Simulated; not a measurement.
# SnCoS4Cu2, PBE +U: a self-consistent calculation at fixed positions

Program: an electronic-structure code (development build), plane waves with its own PAW datasets. The cell is strained, with displaced atoms. It was generated, and needn't be a real material.

## Input

Lengths are in Å, energies in eV and positions fractional. Keys for the starting density, mixing and convergence are left out.

```yaml
crystal:
  lattice:
    - [0.012, 5.247029, -0.003555]
    - [5.253356, 0.012, 0.003824]
    - [2.628855, 2.633069, -5.270402]
  atoms:
    - { symbol: Sn, position: [0.472917, 0.469596, 0.013936] }
    - { symbol: Co, position: [0.995627, 0.006888, 0.976474] }
    - { symbol: S, position: [0.343562, 0.344373, 0.73623] }
    - { symbol: S, position: [0.597449, 0.082519, 0.281709] }
    - { symbol: S, position: [0.840866, 0.890741, 0.754419] }
    - { symbol: S, position: [0.107223, 0.615902, 0.267757] }
    - { symbol: Cu, position: [0.751618, 0.240036, 0.489238] }
    - { symbol: Cu, position: [0.279923, 0.741775, 0.458247] }
kpoints:
  mp_grid: { grid: [4, 4, 4], shift: [0.0, 0.0, 0.5] }
magnetization:
  spin_polarized: true
scf:
  occupations: { method: fermi_dirac }
hamiltonian:
  pseudopotentials: { kind: paw }
  xc: pbe
  hubbard:
    projectors: all-electron-ortho-atomic
    sites:
      - { species: Co, l: d, u_eff: 3.77 }
      - { species: Cu, l: d, u_eff: 5.05 }
      - { species: S, l: p, u_eff: 0.0 }
    v: [{ species: [Co, S], l: [d, p], v: 0.68, r_cut: 2.502 }]
basis:
  ecutwfc: 420
```

## Result

- Free energy: -28008.1079 eV per cell, -3501.0135 eV per atom (its zero depends on the PAW datasets)
- Energy extrapolated to zero smearing: -28008.1064 eV per cell
- Valence electrons: 93
- k-points at the start of the run: 32
- Spin: collinear
- Total spin moment of the cell: about 3.0 μB

Electrons near each atom are the smooth valence density's integral over a sphere (radii in Å: Sn 1.40, Co 1.39, S 1.32, Cu 1.40). The spheres may overlap, only waves up to 11 Å⁻¹ are summed, and the values aren't ionic charges. The spin moments are the program's own, from other spheres that don't overlap.

| Atom | Electrons | Spin moment, μB |
|---|---|---|
| Sn 1 | 12.49 | 0.01 |
| Co 2 | 16.78 | 2.20 |
| S 3 | 5.63 | 0.05 |
| S 4 | 5.74 | 0.05 |
| S 5 | 5.58 | 0.06 |
| S 6 | 5.68 | 0.05 |
| Cu 7 | 19.14 | 0.04 |
| Cu 8 | 19.26 | 0.04 |

Long-wave Fourier components of the smooth valence density, as its integral over the cell times exp(-iG·r), in electrons:

| h k l | d, Å | Re | Im |
|---|---|---|---|
| 0 0 1 | 5.271 | -9.38 | -4.27 |
| 0 1 0 | 4.705 | 5.84 | -2.76 |
| 1 0 1 | 4.700 | 3.81 | 1.95 |
| 0 1 1 | 4.699 | 8.49 | 2.10 |
| 1 0 0 | 4.695 | 0.96 | -1.28 |
| 1 1 1 | 3.721 | -8.59 | -0.44 |
| 1 -1 0 | 3.704 | -8.34 | 6.92 |
| 1 1 0 | 3.040 | 46.5 | 11.8 |
| 1 1 2 | 3.040 | 49.8 | 2.86 |
| 1 -1 1 | 3.033 | 49.7 | 12.7 |
| 1 -1 -1 | 3.028 | 49.4 | -20.1 |
| 0 1 -1 | 2.923 | 0.64 | -4.20 |
| 1 0 2 | 2.921 | 6.12 | 4.80 |
| 0 1 2 | 2.919 | -1.99 | 1.67 |

This state isn't known to be the ground state.
